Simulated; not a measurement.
# GeO6RuNi2, a composed functional: a self-consistent calculation at fixed positions

Program: an electronic-structure code (development build), plane waves with its own PAW datasets. The cell is a known structure type with other elements put in, at an estimated volume. It was generated, and needn't be a real material.

## Input

Lengths are in Å, energies in eV and positions fractional. Keys for the starting density, mixing and convergence are left out.

```yaml
crystal:
  lattice:
    - [0.0, 3.54222381, 3.54222381]
    - [3.54222381, 0.0, 3.54222381]
    - [3.54222381, 3.54222381, 0.0]
  atoms:
    - { symbol: Ge, position: [0.0, 0.0, 0.0] }
    - { symbol: O, position: [0.7369, 0.2631, 0.2631] }
    - { symbol: O, position: [0.2631, 0.7369, 0.2631] }
    - { symbol: O, position: [0.2631, 0.7369, 0.7369] }
    - { symbol: O, position: [0.7369, 0.2631, 0.7369] }
    - { symbol: O, position: [0.2631, 0.2631, 0.7369] }
    - { symbol: O, position: [0.7369, 0.7369, 0.2631] }
    - { symbol: Ru, position: [0.5, 0.5, 0.5] }
    - { symbol: Ni, position: [0.25, 0.25, 0.25] }
    - { symbol: Ni, position: [0.75, 0.75, 0.75] }
kpoints:
  mp_grid: { grid: [5, 5, 5], shift: [0.0, 0.0, 0.0] }
magnetization:
  spin_polarized: false
scf:
  occupations: { method: fermi_dirac }
  lower_state_search: "off"
hamiltonian:
  pseudopotentials: { kind: paw }
  xc: { exchange: { rpbe: 0.24, b88: 0.76 }, correlation: pbe }
basis:
  ecutwfc: 420
```

## Result

- Free energy: -25285.8432 eV per cell, -2528.5843 eV per atom (its zero depends on the PAW datasets)
- Energy extrapolated to zero smearing: -25285.6529 eV per cell
- Valence electrons: 102
- k-points at the start of the run: 10
- Spin: not polarised

Electrons near each atom are the smooth valence density's integral over a sphere (radii in Å: Ge 1.40, O 0.95, Ru 1.40, Ni 1.38). The spheres may overlap, only waves up to 11 Å⁻¹ are summed, and the values aren't ionic charges.

| Atom | Electrons |
|---|---|
| Ge 1 | 14.82 |
| O 2 | 5.98 |
| O 3 | 5.98 |
| O 4 | 5.98 |
| O 5 | 5.98 |
| O 6 | 5.98 |
| O 7 | 5.98 |
| Ru 8 | 20.05 |
| Ni 9 | 17.14 |
| Ni 10 | 17.14 |

Long-wave Fourier components of the smooth valence density, as its integral over the cell times exp(-iG·r), in electrons:

| h k l | d, Å | Re | Im |
|---|---|---|---|
| 0 0 1 | 4.090 | -3.28 | 0.00 |
| 0 1 0 | 4.090 | -3.28 | 0.00 |
| 1 0 0 | 4.090 | -3.28 | 0.00 |
| 1 1 1 | 4.090 | -3.28 | 0.00 |
| 0 1 1 | 3.542 | 1.74 | 0.00 |
| 1 0 1 | 3.542 | 1.74 | 0.00 |
| 1 1 0 | 3.542 | 1.74 | 0.00 |
| 1 2 1 | 2.505 | 33.5 | 0.00 |
| 2 1 1 | 2.505 | 33.5 | 0.00 |
| 0 1 -1 | 2.505 | 33.5 | 0.00 |
| 1 0 -1 | 2.505 | 33.5 | 0.00 |
| 1 1 2 | 2.505 | 33.5 | 0.00 |
| 1 -1 0 | 2.505 | 33.5 | 0.00 |
| 0 1 2 | 2.136 | 1.82 | 0.00 |

This state isn't known to be the ground state.
